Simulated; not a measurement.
# W2Se4, PBE: a self-consistent calculation at fixed positions

Program: an electronic-structure code (development build), plane waves with its own PAW datasets. The cell matches entry 9012193 of the Crystallography Open Database, at 1.016 times its volume per atom.

## Input

Lengths are in Å, energies in eV and positions fractional. Keys for the starting density, mixing and convergence are left out.

```yaml
crystal:
  lattice:
    - [3.299098, 0.0, 0.0]
    - [-1.649549, 2.857108, 0.0]
    - [0.0, 0.0, 13.027518]
  atoms:
    - { symbol: W, position: [0.33333, 0.66667, 0.25] }
    - { symbol: W, position: [0.66666, 0.33333, 0.75] }
    - { symbol: Se, position: [0.33333, 0.66667, 0.6211] }
    - { symbol: Se, position: [0.66666, 0.33333, 0.1211] }
    - { symbol: Se, position: [0.33333, 0.66667, 0.8789] }
    - { symbol: Se, position: [0.66667, 0.33334, 0.3789] }
kpoints:
  mp_grid: { grid: [6, 6, 2], shift: [0.0, 0.0, 0.0] }
magnetization:
  spin_polarized: false
scf:
  occupations: { method: fermi_dirac, width: 0.0101 }
  lower_state_search: "off"
hamiltonian:
  pseudopotentials: { kind: paw }
  xc: pbe
basis:
  ecutwfc: 420
```

## Result

- Free energy: -42649.2293 eV per cell, -7108.2049 eV per atom (its zero depends on the PAW datasets)
- Energy extrapolated to zero smearing: -42649.2293 eV per cell
- Valence electrons: 92
- k-points at the start of the run: 14
- Spin: not polarised

Electrons near each atom are the smooth valence density's integral over a sphere (radii in Å: W 1.40, Se 1.40). The spheres may overlap, only waves up to 11 Å⁻¹ are summed, and the values aren't ionic charges.

| Atom | Electrons |
|---|---|
| W 1 | 12.58 |
| W 2 | 12.58 |
| Se 3 | 15.24 |
| Se 4 | 15.24 |
| Se 5 | 15.24 |
| Se 6 | 15.24 |

Long-wave Fourier components of the smooth valence density, as its integral over the cell times exp(-iG·r), in electrons:

| h k l | d, Å | Re | Im |
|---|---|---|---|
| 0 0 2 | 6.514 | -21.1 | 0.00 |
| 0 0 4 | 3.257 | -29.5 | 0.00 |
| 0 1 0 | 2.857 | -28.0 | 0.00 |
| 1 0 0 | 2.857 | -28.0 | 0.00 |
| 1 -1 0 | 2.857 | -28.0 | 0.00 |
| 0 1 1 | 2.791 | -13.1 | 0.00 |
| 0 1 -1 | 2.791 | 13.1 | 0.00 |
| 1 0 1 | 2.791 | 13.1 | 0.00 |
| 1 0 -1 | 2.791 | -13.1 | 0.00 |
| 1 -1 1 | 2.791 | -13.1 | 0.00 |
| 1 -1 -1 | 2.791 | 13.1 | 0.00 |
| 0 1 2 | 2.616 | 5.10 | 0.00 |
| 0 1 -2 | 2.616 | 5.10 | 0.00 |
| 1 0 2 | 2.616 | 5.10 | 0.00 |

This state isn't known to be the ground state.
